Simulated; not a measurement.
# SbSc2, PBE: a self-consistent calculation at fixed positions

Program: an electronic-structure code (development build), plane waves with its own PAW datasets. The cell is a crystal's, with a point defect. It was generated, and needn't be a real material.

## Input

Lengths are in Å, energies in eV and positions fractional. Keys for the starting density, mixing and convergence are left out.

```yaml
crystal:
  lattice:
    - [-2.866015, 0.02226, 2.946071]
    - [2.789005, -0.032754, 2.869061]
    - [-0.055015, 5.722665, -0.010494]
  atoms:
    - { symbol: Sb, position: [0.014818, 0.992175, 0.51911] }
    - { symbol: Sc, position: [0.988084, 0.02893, 0.033161] }
    - { symbol: Sc, position: [0.496609, 0.518387, 0.520612] }
kpoints:
  mp_grid: { grid: [5, 5, 3], shift: [0.5, 0.0, 0.5] }
magnetization:
  spin_polarized: false
scf:
  occupations: { method: fermi_dirac }
  lower_state_search: "off"
hamiltonian:
  pseudopotentials: { kind: paw }
  xc: pbe
basis:
  ecutwfc: 420
```

## Result

- Free energy: -10756.6922 eV per cell, -3585.5641 eV per atom (its zero depends on the PAW datasets)
- Energy extrapolated to zero smearing: -10756.6241 eV per cell
- Valence electrons: 37
- k-points at the start of the run: 38
- Spin: not polarised

Electrons near each atom are the smooth valence density's integral over a sphere (radii in Å: Sb 1.40, Sc 1.40). The spheres may overlap, only waves up to 11 Å⁻¹ are summed, and the values aren't ionic charges.

| Atom | Electrons |
|---|---|
| Sb 1 | 13.39 |
| Sc 2 | 9.28 |
| Sc 3 | 9.45 |

Long-wave Fourier components of the smooth valence density, as the integral over the cell of the density times exp(-iG·r), in electrons:

| h k l | d, Å | Re | Im |
|---|---|---|---|
| 0 0 1 | 5.722 | -12.8 | 0.81 |
| 1 0 0 | 4.108 | 11.0 | -0.63 |
| 0 1 0 | 3.999 | 10.8 | 0.06 |
| 1 0 1 | 3.355 | 3.96 | 0.43 |
| 1 0 -1 | 3.320 | 3.46 | 2.65 |
| 0 1 -1 | 3.304 | 3.93 | -1.36 |
| 0 1 1 | 3.253 | 3.07 | -3.48 |
| 1 1 0 | 2.907 | 20.8 | -1.61 |
| 0 0 2 | 2.861 | 19.6 | -5.99 |
| 1 -1 0 | 2.826 | 20.0 | 1.13 |
| 1 1 -1 | 2.596 | -7.72 | -0.21 |
| 1 1 1 | 2.587 | -7.72 | 0.75 |
| 1 -1 1 | 2.554 | -7.27 | 2.19 |
| 1 -1 -1 | 2.515 | -7.79 | 1.20 |

This state isn't known to be the ground state.
